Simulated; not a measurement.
# In4Se8Ga, r2SCAN: a self-consistent calculation at fixed positions

Program: an electronic-structure code (development build), plane waves with its own PAW datasets. The cell is a known structure type with other elements put in, at an estimated volume. It was generated, and needn't be a real material.

## Input

Lengths are in Å, energies in eV and positions fractional. Keys for the starting density, mixing and convergence are left out.

```yaml
crystal:
  lattice:
    - [0.0, 5.280522, 5.280522]
    - [5.280522, 0.0, 5.280522]
    - [5.280522, 5.280522, 0.0]
  atoms:
    - { symbol: In, position: [0.39927, 0.39927, 0.39927] }
    - { symbol: In, position: [0.80219, 0.39927, 0.39927] }
    - { symbol: In, position: [0.39927, 0.39927, 0.80219] }
    - { symbol: In, position: [0.39927, 0.80219, 0.39927] }
    - { symbol: Se, position: [0.63623, 0.63623, 0.63623] }
    - { symbol: Se, position: [0.09131, 0.63623, 0.63623] }
    - { symbol: Se, position: [0.63623, 0.63623, 0.09131] }
    - { symbol: Se, position: [0.63623, 0.09131, 0.63623] }
    - { symbol: Se, position: [0.13645, 0.13645, 0.13645] }
    - { symbol: Se, position: [0.59065, 0.13645, 0.13645] }
    - { symbol: Se, position: [0.13645, 0.13645, 0.59065] }
    - { symbol: Se, position: [0.13645, 0.59065, 0.13645] }
    - { symbol: Ga, position: [0.0, 0.0, 0.0] }
kpoints:
  mp_grid: { grid: [3, 3, 3], shift: [0.0, 0.0, 0.0] }
magnetization:
  spin_polarized: false
scf:
  occupations: { method: fermi_dirac }
  lower_state_search: "off"
hamiltonian:
  pseudopotentials: { kind: paw }
  xc: r2scan
basis:
  ecutwfc: 500
```

## Result

- Free energy: -70066.7295 eV per cell, -5389.7484 eV per atom (its zero depends on the PAW datasets)
- Energy extrapolated to zero smearing: -70066.6308 eV per cell
- Valence electrons: 193
- k-points at the start of the run: 4
- Spin: not polarised

Electrons near each atom are the smooth valence density's integral over a sphere (radii in Å: In 1.40, Se 1.40, Ga 1.40). The spheres may overlap, only waves up to 11 Å⁻¹ are summed, and the values aren't ionic charges.

| Atom | Electrons |
|---|---|
| In 1 | 11.60 |
| In 2 | 11.60 |
| In 3 | 11.60 |
| In 4 | 11.60 |
| Se 5 | 15.16 |
| Se 6 | 15.16 |
| Se 7 | 15.16 |
| Se 8 | 15.16 |
| Se 9 | 15.08 |
| Se 10 | 15.08 |
| Se 11 | 15.08 |
| Se 12 | 15.08 |
| Ga 13 | 11.97 |

Long-wave Fourier components of the smooth valence density, as its integral over the cell times exp(-iG·r), in electrons:

| h k l | d, Å | Re | Im |
|---|---|---|---|
| 0 0 1 | 6.097 | -11.6 | -9.25 |
| 0 1 0 | 6.097 | -11.6 | -9.25 |
| 1 0 0 | 6.097 | -11.6 | -9.25 |
| 1 1 1 | 6.097 | -11.6 | 9.25 |
| 0 1 1 | 5.280 | 8.07 | 0.00 |
| 1 0 1 | 5.280 | 8.07 | 0.00 |
| 1 1 0 | 5.280 | 8.07 | 0.00 |
| 0 1 -1 | 3.734 | 15.0 | 0.00 |
| 1 0 -1 | 3.734 | 15.0 | 0.00 |
| 1 1 2 | 3.734 | 15.0 | 0.00 |
| 1 -1 0 | 3.734 | 15.0 | 0.00 |
| 1 2 1 | 3.734 | 15.0 | 0.00 |
| 2 1 1 | 3.734 | 15.0 | 0.00 |
| 0 1 2 | 3.184 | 15.9 | -10.4 |

This state isn't known to be the ground state.
